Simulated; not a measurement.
# Be12, a composed functional: a self-consistent calculation at fixed positions

Program: an electronic-structure code (development build), plane waves with its own PAW datasets. The cell is a slab in vacuum. It was generated, and needn't be a real material.

## Input

Lengths are in Å, energies in eV and positions fractional. Keys for the starting density, mixing and convergence are left out.

```yaml
crystal:
  lattice:
    - [2.285373, 0.0, 0.0]
    - [-1.323233, -4.22899, 0.0]
    - [0.0, 0.0, 20.298016]
  atoms:
    - { symbol: Be, position: [0.174904, 0.847516, 0.033798] }
    - { symbol: Be, position: [0.846028, 0.096938, 0.119579] }
    - { symbol: Be, position: [0.485268, 0.336052, 0.203294] }
    - { symbol: Be, position: [0.145616, 0.573367, 0.28978] }
    - { symbol: Be, position: [0.802475, 0.816224, 0.375809] }
    - { symbol: Be, position: [0.455311, 0.076252, 0.458049] }
    - { symbol: Be, position: [0.469591, 0.393028, 0.047941] }
    - { symbol: Be, position: [0.114025, 0.637001, 0.134357] }
    - { symbol: Be, position: [0.756985, 0.882804, 0.219058] }
    - { symbol: Be, position: [0.435766, 0.116801, 0.304581] }
    - { symbol: Be, position: [0.076754, 0.364062, 0.387829] }
    - { symbol: Be, position: [0.727558, 0.606767, 0.472691] }
kpoints:
  mp_grid: { grid: [8, 4, 1], shift: [0.0, 0.0, 0.0] }
magnetization:
  spin_polarized: false
scf:
  occupations: { method: gaussian, width: 0.0142 }
  lower_state_search: "off"
hamiltonian:
  pseudopotentials: { kind: paw }
  xc:
    exchange: { pbe: { weight: 1.0, kappa: 1.279, mu: 0.25 } }
    correlation: lyp
basis:
  ecutwfc: 420
```

## Result

- Free energy: -1127.7712 eV per cell, -93.9809 eV per atom (its zero depends on the PAW datasets)
- Energy extrapolated to zero smearing: -1127.7710 eV per cell
- Valence electrons: 24
- k-points at the start of the run: 18
- Spin: not polarised

Electrons near each atom are the smooth valence density's integral over a sphere (radii in Å: Be 1.31). The spheres may overlap, only waves up to 11 Å⁻¹ are summed, and the values aren't ionic charges.

| Atom | Electrons |
|---|---|
| Be 1 | 1.89 |
| Be 2 | 2.28 |
| Be 3 | 2.28 |
| Be 4 | 2.26 |
| Be 5 | 2.28 |
| Be 6 | 2.01 |
| Be 7 | 1.99 |
| Be 8 | 2.26 |
| Be 9 | 2.27 |
| Be 10 | 2.27 |
| Be 11 | 2.33 |
| Be 12 | 1.90 |

Long-wave Fourier components of the smooth valence density, as its integral over the cell times exp(-iG·r), in electrons:

| h k l | d, Å | Re | Im |
|---|---|---|---|
| 0 0 1 | 20.298 | -0.38 | -14.7 |
| 0 0 2 | 10.149 | 0.43 | 0.07 |
| 0 0 3 | 6.766 | -0.27 | -4.41 |
| 0 0 4 | 5.074 | 0.14 | 0.09 |
| 0 1 0 | 4.229 | -0.15 | 0.35 |
| 0 1 1 | 4.140 | -0.03 | 0.08 |
| 0 1 -1 | 4.140 | 0.10 | 0.03 |
| 0 0 5 | 4.060 | -0.09 | -2.02 |
| 0 1 2 | 3.904 | -0.11 | 0.43 |
| 0 1 -2 | 3.904 | -0.14 | 0.46 |
| 0 1 3 | 3.586 | -0.07 | 0.12 |
| 0 1 -3 | 3.586 | -0.07 | 0.00 |
| 0 0 6 | 3.383 | 0.10 | -0.03 |
| 0 1 4 | 3.249 | 0.01 | 0.48 |

This state isn't known to be the ground state.
